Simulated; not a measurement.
# Ga2Tl6As2, r2SCAN: a self-consistent calculation at fixed positions

Program: an electronic-structure code (development build), plane waves with its own PAW datasets. The cell is a known structure type with other elements put in, at an estimated volume. It was generated, and needn't be a real material.

## Input

Lengths are in Å, energies in eV and positions fractional. Keys for the starting density, mixing and convergence are left out.

```yaml
crystal:
  lattice:
    - [3.89854, 0.0, 0.0]
    - [1.94927, -6.318925, 0.0]
    - [0.0, 0.0, -9.595543]
  atoms:
    - { symbol: Ga, position: [0.5, 0.0, 0.0] }
    - { symbol: Ga, position: [0.5, 0.0, 0.5] }
    - { symbol: Tl, position: [0.1283, 0.7434, 0.948] }
    - { symbol: Tl, position: [0.8717, 0.2566, 0.448] }
    - { symbol: Tl, position: [0.8717, 0.2566, 0.052] }
    - { symbol: Tl, position: [0.1283, 0.7434, 0.552] }
    - { symbol: As, position: [0.756, 0.488, 0.75] }
    - { symbol: As, position: [0.244, 0.512, 0.25] }
    - { symbol: Tl, position: [0.452, 0.096, 0.75] }
    - { symbol: Tl, position: [0.548, 0.904, 0.25] }
kpoints:
  mp_grid: { grid: [5, 3, 2], shift: [0.0, 0.5, 0.5] }
magnetization:
  spin_polarized: false
scf:
  occupations: { method: fermi_dirac, width: 0.0192 }
  lower_state_search: "off"
hamiltonian:
  pseudopotentials: { kind: paw }
  xc: r2scan
basis:
  ecutwfc: 500
```

## Result

- Free energy: -86056.6204 eV per cell, -8605.6620 eV per atom (its zero depends on the PAW datasets)
- Energy extrapolated to zero smearing: -86056.6180 eV per cell
- Valence electrons: 134
- k-points at the start of the run: 8
- Spin: not polarised

Electrons near each atom are the smooth valence density's integral over a sphere (radii in Å: Ga 1.40, Tl 1.40, As 1.40). The spheres may overlap, only waves up to 11 Å⁻¹ are summed, and the values aren't ionic charges.

| Atom | Electrons |
|---|---|
| Ga 1 | 12.58 |
| Ga 2 | 12.58 |
| Tl 3 | 11.38 |
| Tl 4 | 11.38 |
| Tl 5 | 11.38 |
| Tl 6 | 11.38 |
| As 7 | 13.81 |
| As 8 | 13.81 |
| Tl 9 | 11.46 |
| Tl 10 | 11.46 |

Long-wave Fourier components of the smooth valence density, as its integral over the cell times exp(-iG·r), in electrons:

| h k l | d, Å | Re | Im |
|---|---|---|---|
| 0 1 0 | 6.319 | 12.8 | 0.00 |
| 0 1 1 | 5.277 | 0.45 | 0.00 |
| 0 1 -1 | 5.277 | -0.45 | 0.00 |
| 0 0 2 | 4.798 | 8.46 | 0.00 |
| 0 1 2 | 3.821 | 28.3 | 0.00 |
| 0 1 -2 | 3.821 | 28.3 | 0.00 |
| 1 0 0 | 3.725 | -12.2 | 0.00 |
| 1 1 0 | 3.725 | -12.2 | 0.00 |
| 1 0 1 | 3.473 | -9.90 | 0.00 |
| 1 0 -1 | 3.473 | 9.90 | 0.00 |
| 1 1 1 | 3.473 | 9.90 | 0.00 |
| 1 1 -1 | 3.473 | -9.90 | 0.00 |
| 0 2 0 | 3.159 | 15.4 | 0.00 |
| 0 2 1 | 3.001 | 10.7 | 0.00 |

This state isn't known to be the ground state.
